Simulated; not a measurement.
# Te2Cu4Cl4O6, PBE +U: a self-consistent calculation at fixed positions

Program: an electronic-structure code (development build), plane waves with its own PAW datasets. The cell is a known structure type with other elements put in, at an estimated volume. It was generated, and needn't be a real material.

## Input

Lengths are in Å, energies in eV and positions fractional. Keys for the starting density, mixing and convergence are left out.

```yaml
crystal:
  lattice:
    - [6.11778814, 0.0, 0.0]
    - [0.79652016, 6.1835621, 0.0]
    - [2.77993872, 2.51008888, 6.63227698]
  atoms:
    - { symbol: Te, position: [0.22714, 0.23982, 0.75794], spin: 0.0 }
    - { symbol: Te, position: [0.77286, 0.76018, 0.24206], spin: 0.0 }
    - { symbol: Cu, position: [0.71739, 0.55894, 0.73304], spin: 1.0 }
    - { symbol: Cu, position: [0.28261, 0.44106, 0.26696], spin: 1.0 }
    - { symbol: Cu, position: [0.27495, 0.82169, 0.53835], spin: 1.0 }
    - { symbol: Cu, position: [0.72505, 0.17831, 0.46165], spin: 1.0 }
    - { symbol: Cl, position: [0.14839, 0.07679, 0.24609], spin: 0.0 }
    - { symbol: Cl, position: [0.85161, 0.92321, 0.75391], spin: 0.0 }
    - { symbol: Cl, position: [0.69513, 0.30414, 0.08531], spin: 0.0 }
    - { symbol: Cl, position: [0.30487, 0.69586, 0.91469], spin: 0.0 }
    - { symbol: O, position: [0.5112, 0.3359, 0.7027], spin: 0.0 }
    - { symbol: O, position: [0.4888, 0.6641, 0.2973], spin: 0.0 }
    - { symbol: O, position: [0.3342, 0.1641, 0.5339], spin: 0.0 }
    - { symbol: O, position: [0.6658, 0.8359, 0.4661], spin: 0.0 }
    - { symbol: O, position: [0.0931, 0.5028, 0.6465], spin: 0.0 }
    - { symbol: O, position: [0.9069, 0.4972, 0.3535], spin: 0.0 }
kpoints:
  mp_grid: { grid: [3, 3, 3], shift: [0.5, 0.5, 0.0] }
magnetization:
  spin_polarized: true
scf:
  occupations: { method: fermi_dirac }
hamiltonian:
  pseudopotentials: { kind: paw }
  xc: pbe
  hubbard:
    projectors: all-electron-ortho-atomic
    sites: [{ species: Cu, l: d, u_eff: 1.96 }]
basis:
  ecutwfc: 420
```

## Result

- Free energy: -48173.9010 eV per cell, -3010.8688 eV per atom (its zero depends on the PAW datasets)
- Energy extrapolated to zero smearing: -48173.7548 eV per cell
- Valence electrons: 172
- k-points at the start of the run: 14
- Spin: collinear
- Total spin moment of the cell: about 3.6 μB

Electrons near each atom are the smooth valence density's integral over a sphere (radii in Å: Te 1.40, Cu 1.40, Cl 1.28, O 0.95). The spheres may overlap, only waves up to 11 Å⁻¹ are summed, and the values aren't ionic charges. The spin moments are the program's own, from other spheres that don't overlap.

| Atom | Electrons | Spin moment, μB |
|---|---|---|
| Te 1 | 15.38 | 0.01 |
| Te 2 | 15.38 | 0.01 |
| Cu 3 | 18.19 | 0.49 |
| Cu 4 | 18.19 | 0.49 |
| Cu 5 | 18.19 | 0.49 |
| Cu 6 | 18.19 | 0.49 |
| Cl 7 | 6.18 | 0.15 |
| Cl 8 | 6.18 | 0.15 |
| Cl 9 | 6.17 | 0.15 |
| Cl 10 | 6.17 | 0.15 |
| O 11 | 5.79 | 0.11 |
| O 12 | 5.79 | 0.11 |
| O 13 | 5.76 | 0.17 |
| O 14 | 5.76 | 0.17 |
| O 15 | 5.77 | 0.12 |
| O 16 | 5.77 | 0.12 |

Long-wave Fourier components of the smooth valence density, as its integral over the cell times exp(-iG·r), in electrons:

| h k l | d, Å | Re | Im |
|---|---|---|---|
| 0 0 1 | 6.632 | -47.3 | 0.00 |
| 0 1 0 | 5.783 | -20.3 | 0.00 |
| 1 0 0 | 5.696 | -13.1 | 0.00 |
| 0 1 1 | 5.409 | -4.98 | 0.00 |
| 1 0 1 | 5.322 | 8.68 | 0.00 |
| 1 1 1 | 4.596 | 14.4 | 0.00 |
| 1 -1 0 | 4.078 | 11.5 | 0.00 |
| 1 1 0 | 4.038 | -2.69 | 0.00 |
| 0 1 -1 | 3.751 | -14.7 | 0.00 |
| 1 0 -1 | 3.732 | 5.14 | 0.00 |
| 1 1 2 | 3.562 | 34.5 | 0.00 |
| 1 -1 -1 | 3.478 | -4.14 | 0.00 |
| 1 -1 1 | 3.470 | 47.1 | 0.00 |
| 0 1 2 | 3.452 | 43.1 | 0.00 |

This state isn't known to be the ground state.
